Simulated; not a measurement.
# Ge2Cd2Ba, PBE with spin-orbit coupling: a self-consistent calculation at fixed positions

Program: an electronic-structure code (development build), plane waves with its own PAW datasets. The cell matches entry 1563694 of the Crystallography Open Database, at 1.009 times its volume per atom.

## Input

Lengths are in Å, energies in eV and positions fractional. Keys for the starting density, mixing and convergence are left out.

```yaml
crystal:
  lattice:
    - [-2.34564795, 2.34564795, 5.7362575]
    - [2.34564795, -2.34564795, 5.7362575]
    - [2.34564795, 2.34564795, -5.7362575]
  atoms:
    - { symbol: Ge, position: [0.38734, 0.38734, 0.0] }
    - { symbol: Ge, position: [0.61266, 0.61266, 0.0] }
    - { symbol: Cd, position: [0.75, 0.25, 0.5] }
    - { symbol: Cd, position: [0.25, 0.75, 0.5] }
    - { symbol: Ba, position: [0.0, 0.0, 0.0] }
kpoints:
  mp_grid: { grid: [4, 4, 5], shift: [0.0, 0.0, 0.0] }
magnetization:
  noncollinear: true
  spin_orbit: true
scf:
  occupations: { method: fermi_dirac }
hamiltonian:
  pseudopotentials: { kind: paw_fr }
  xc: pbe
basis:
  ecutwfc: 420
```

## Result

- Free energy: -31060.5872 eV per cell, -6212.1174 eV per atom (its zero depends on the PAW datasets)
- Energy extrapolated to zero smearing: -31060.5564 eV per cell
- Valence electrons: 78
- k-points at the start of the run: 27
- Spin: spinor wavefunctions, with every site's spin moment under 0.01 μB

Electrons near each atom are the smooth valence density's integral over a sphere (radii in Å: Ge 1.40, Cd 1.40, Ba 1.40). The spheres may overlap, only waves up to 11 Å⁻¹ are summed, and the values aren't ionic charges.

| Atom | Electrons |
|---|---|
| Ge 1 | 12.91 |
| Ge 2 | 12.91 |
| Cd 3 | 18.76 |
| Cd 4 | 18.76 |
| Ba 5 | 7.34 |

Long-wave Fourier components of the smooth valence density, as its integral over the cell times exp(-iG·r), in electrons:

| h k l | d, Å | Re | Im |
|---|---|---|---|
| 1 1 -1 | 5.736 | -24.4 | 0.00 |
| 0 1 0 | 4.342 | -11.8 | 0.00 |
| 0 1 -1 | 4.342 | -11.8 | 0.00 |
| 1 0 0 | 4.342 | -11.8 | 0.00 |
| 1 0 -1 | 4.342 | -11.8 | 0.00 |
| 0 0 1 | 3.317 | -4.28 | 0.00 |
| 1 -1 0 | 3.317 | -4.28 | 0.00 |
| 1 2 -2 | 2.964 | 13.5 | 0.00 |
| 1 2 -1 | 2.964 | 13.5 | 0.00 |
| 2 1 -2 | 2.964 | 13.5 | 0.00 |
| 2 1 -1 | 2.964 | 13.5 | 0.00 |
| 0 2 -1 | 2.872 | 32.1 | 0.00 |
| 1 1 0 | 2.872 | 32.1 | 0.00 |
| 1 1 -2 | 2.872 | 32.1 | 0.00 |

This state isn't known to be the ground state.
